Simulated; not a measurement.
# P2Ir2Ba, r2SCAN0: a self-consistent calculation at fixed positions

Program: an electronic-structure code (development build), plane waves with its own PAW datasets. The cell matches entry 1531850 of the Crystallography Open Database, at 1.003 times its volume per atom.

## Input

Lengths are in Å, energies in eV and positions fractional. Keys for the starting density, mixing and convergence are left out.

```yaml
crystal:
  lattice:
    - [0.0, 3.949488, 0.0]
    - [3.949488, 0.0, 0.0]
    - [1.974744, 1.974744, -6.291557]
  atoms:
    - { symbol: P, position: [0.3523, 0.3523, 0.2954] }
    - { symbol: P, position: [0.6477, 0.6477, 0.7046] }
    - { symbol: Ir, position: [0.75, 0.25, 0.5] }
    - { symbol: Ir, position: [0.25, 0.75, 0.5] }
    - { symbol: Ba, position: [0.0, 0.0, 0.0] }
kpoints:
  mp_grid: { grid: [3, 3, 2], shift: [0, 0, 0] }
magnetization:
  spin_polarized: false
scf:
  occupations: { method: fermi_dirac }
hamiltonian:
  pseudopotentials: { kind: paw }
  xc: r2scan0
basis:
  ecutwfc: 500
```

## Result

The hybrid ran on the mesh above. Its free energy and density were then corrected to a 5×5×3 mesh, by adding the change that an r2SCAN run showed between the two meshes.

- Free energy: -31377.5388 eV per cell, -6275.5078 eV per atom (its zero depends on the PAW datasets)
- Valence electrons: 54
- k-points at the start of the run: 8
- Spin: not polarised

Electrons near each atom are the smooth valence density's integral over a sphere (radii in Å: P 1.39, Ir 1.40, Ba 1.40). The spheres may overlap, only waves up to 11 Å⁻¹ are summed, and the values aren't ionic charges.

| Atom | Electrons |
|---|---|
| P 1 | 5.15 |
| P 2 | 5.15 |
| Ir 3 | 16.38 |
| Ir 4 | 16.38 |
| Ba 5 | 7.37 |

Long-wave Fourier components of the smooth valence density, as its integral over the cell times exp(-iG·r), in electrons:

| h k l | d, Å | Re | Im |
|---|---|---|---|
| 0 0 1 | 6.292 | -24.6 | 0.00 |
| 0 1 0 | 3.768 | 1.64 | 0.00 |
| 0 1 1 | 3.768 | 1.64 | 0.00 |
| 1 0 0 | 3.768 | 1.64 | 0.00 |
| 1 0 1 | 3.768 | 1.64 | 0.00 |
| 0 0 2 | 3.146 | 21.0 | 0.00 |
| 0 1 2 | 2.875 | 5.97 | 0.00 |
| 0 1 -1 | 2.875 | 5.97 | 0.00 |
| 1 0 2 | 2.875 | 5.97 | 0.00 |
| 1 0 -1 | 2.875 | 5.97 | 0.00 |
| 1 1 1 | 2.793 | -12.6 | 0.00 |
| 1 -1 0 | 2.793 | -12.6 | 0.00 |
| 1 1 0 | 2.553 | 18.5 | 0.00 |
| 1 1 2 | 2.553 | 18.5 | 0.00 |

This state isn't known to be the ground state.
